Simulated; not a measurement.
# O7Be4Te, r2SCAN: a self-consistent calculation at fixed positions

Program: an electronic-structure code (development build), plane waves with its own PAW datasets. The cell is a slab in vacuum. It was generated, and needn't be a real material.

## Input

Lengths are in Å, energies in eV and positions fractional. Keys for the starting density, mixing and convergence are left out.

```yaml
crystal:
  lattice:
    - [5.324037, 0.0, 0.0]
    - [2.653016, 4.639072, 0.0]
    - [0.0, 0.0, 13.138203]
  atoms:
    - { symbol: O, position: [0.069261, 0.01715, 0.295192] }
    - { symbol: O, position: [0.538952, 0.509013, 0.302732] }
    - { symbol: O, position: [0.565843, 0.063595, 0.289531] }
    - { symbol: O, position: [0.864677, 0.864321, 0.113654] }
    - { symbol: O, position: [0.861297, 0.338451, 0.120804] }
    - { symbol: O, position: [0.016778, 0.545476, 0.305278] }
    - { symbol: O, position: [0.369027, 0.894909, 0.120653] }
    - { symbol: Be, position: [0.835343, 0.92868, 0.26175] }
    - { symbol: Be, position: [0.697122, 0.728438, 0.083542] }
    - { symbol: Be, position: [0.908144, 0.306282, 0.243706] }
    - { symbol: Be, position: [0.343571, 0.882532, 0.249876] }
    - { symbol: Te, position: [0.065675, 0.034142, 0.054544] }
kpoints:
  mp_grid: { grid: [4, 4, 1], shift: [0.0, 0.5, 0.0] }
magnetization:
  spin_polarized: false
scf:
  occupations: { method: fermi_dirac, width: 0.0466 }
  lower_state_search: "off"
hamiltonian:
  pseudopotentials: { kind: paw }
  xc: r2scan
basis:
  ecutwfc: 500
```

## Result

- Free energy: -11341.4625 eV per cell, -945.1219 eV per atom (its zero depends on the PAW datasets)
- Energy extrapolated to zero smearing: -11341.4392 eV per cell
- Valence electrons: 66
- k-points at the start of the run: 8
- Spin: not polarised

Electrons near each atom are the smooth valence density's integral over a sphere (radii in Å: O 0.95, Be 1.31, Te 1.40). The spheres may overlap, only waves up to 11 Å⁻¹ are summed, and the values aren't ionic charges.

| Atom | Electrons |
|---|---|
| O 1 | 5.99 |
| O 2 | 5.38 |
| O 3 | 5.70 |
| O 4 | 5.91 |
| O 5 | 6.04 |
| O 6 | 5.39 |
| O 7 | 6.13 |
| Be 8 | 5.15 |
| Be 9 | 3.84 |
| Be 10 | 4.09 |
| Be 11 | 4.19 |
| Te 12 | 15.98 |

Long-wave Fourier components of the smooth valence density, as the integral over the cell of the density times exp(-iG·r), in electrons:

| h k l | d, Å | Re | Im |
|---|---|---|---|
| 0 0 1 | 13.138 | 21.5 | -46.4 |
| 0 0 2 | 6.569 | -10.4 | -13.6 |
| 0 1 0 | 4.639 | 17.9 | 0.40 |
| 1 0 0 | 4.622 | 15.1 | 1.49 |
| 1 1 0 | 4.614 | 11.0 | -11.9 |
| 0 0 3 | 4.379 | 13.0 | -7.65 |
| 0 1 1 | 4.374 | 15.7 | -7.88 |
| 0 1 -1 | 4.374 | 14.5 | 8.93 |
| 1 0 1 | 4.360 | 14.9 | -7.15 |
| 1 0 -1 | 4.360 | 9.40 | 5.68 |
| 1 1 1 | 4.353 | 2.84 | -15.3 |
| 1 1 -1 | 4.353 | 13.7 | -6.21 |
| 0 1 2 | 3.789 | 8.81 | -12.4 |
| 0 1 -2 | 3.789 | 5.17 | 12.0 |

This state isn't known to be the ground state.
